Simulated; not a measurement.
# Rb2Cl6Ir, r2SCAN: a self-consistent calculation at fixed positions

Program: an electronic-structure code (development build), plane waves with its own PAW datasets. The cell is a known structure type with other elements put in, then strained and with its atoms displaced. It was generated, and needn't be a real material.

## Input

Lengths are in Å, energies in eV and positions fractional. Keys for the starting density, mixing and convergence are left out.

```yaml
crystal:
  lattice:
    - [0.000336, 5.17836, 5.1801]
    - [5.181182, -0.001085, 5.181521]
    - [5.181537, 5.180136, -0.00144]
  atoms:
    - { symbol: Rb, position: [0.258257, 0.223329, 0.268935] }
    - { symbol: Rb, position: [0.74661, 0.756451, 0.761608] }
    - { symbol: Cl, position: [0.758959, 0.207672, 0.219681] }
    - { symbol: Cl, position: [0.224724, 0.754123, 0.26016] }
    - { symbol: Cl, position: [0.246639, 0.754008, 0.763131] }
    - { symbol: Cl, position: [0.791037, 0.222862, 0.77138] }
    - { symbol: Cl, position: [0.221309, 0.23993, 0.783321] }
    - { symbol: Cl, position: [0.782368, 0.75187, 0.234592] }
    - { symbol: Ir, position: [0.021716, 0.983601, 0.998637] }
kpoints:
  mp_grid: { grid: [3, 3, 3], shift: [0.0, 0.0, 0.0] }
magnetization:
  spin_polarized: false
scf:
  occupations: { method: fermi_dirac, width: 0.0481 }
  lower_state_search: "off"
hamiltonian:
  pseudopotentials: { kind: paw }
  xc: r2scan
basis:
  ecutwfc: 500
```

## Result

- Free energy: -25018.3702 eV per cell, -2779.8189 eV per atom (its zero depends on the PAW datasets)
- Energy extrapolated to zero smearing: -25018.3212 eV per cell
- Valence electrons: 77
- k-points at the start of the run: 14
- Spin: not polarised

Electrons near each atom are the smooth valence density's integral over a sphere (radii in Å: Rb 1.40, Cl 1.28, Ir 1.40). The spheres may overlap, only waves up to 11 Å⁻¹ are summed, and the values aren't ionic charges.

| Atom | Electrons |
|---|---|
| Rb 1 | 7.43 |
| Rb 2 | 7.43 |
| Cl 3 | 6.24 |
| Cl 4 | 6.19 |
| Cl 5 | 6.19 |
| Cl 6 | 6.22 |
| Cl 7 | 6.21 |
| Cl 8 | 6.19 |
| Ir 9 | 15.83 |

Long-wave Fourier components of the smooth valence density, as its integral over the cell times exp(-iG·r), in electrons:

| h k l | d, Å | Re | Im |
|---|---|---|---|
| 0 0 1 | 5.984 | 18.0 | 0.08 |
| 0 1 0 | 5.983 | 19.2 | 1.91 |
| 1 1 1 | 5.981 | 19.3 | -0.02 |
| 1 0 0 | 5.981 | 19.0 | -2.09 |
| 1 1 0 | 5.181 | 11.9 | 0.13 |
| 0 1 1 | 5.181 | 12.3 | -0.53 |
| 1 0 1 | 5.180 | 12.1 | 0.95 |
| 0 1 -1 | 3.664 | 13.0 | 1.08 |
| 1 0 -1 | 3.664 | 13.3 | -0.16 |
| 1 2 1 | 3.664 | 13.8 | -1.07 |
| 1 1 2 | 3.663 | 13.8 | -2.72 |
| 1 -1 0 | 3.663 | 13.0 | -1.65 |
| 2 1 1 | 3.662 | 13.4 | 0.18 |
| 1 1 -1 | 3.125 | 7.87 | -0.57 |

This state isn't known to be the ground state.
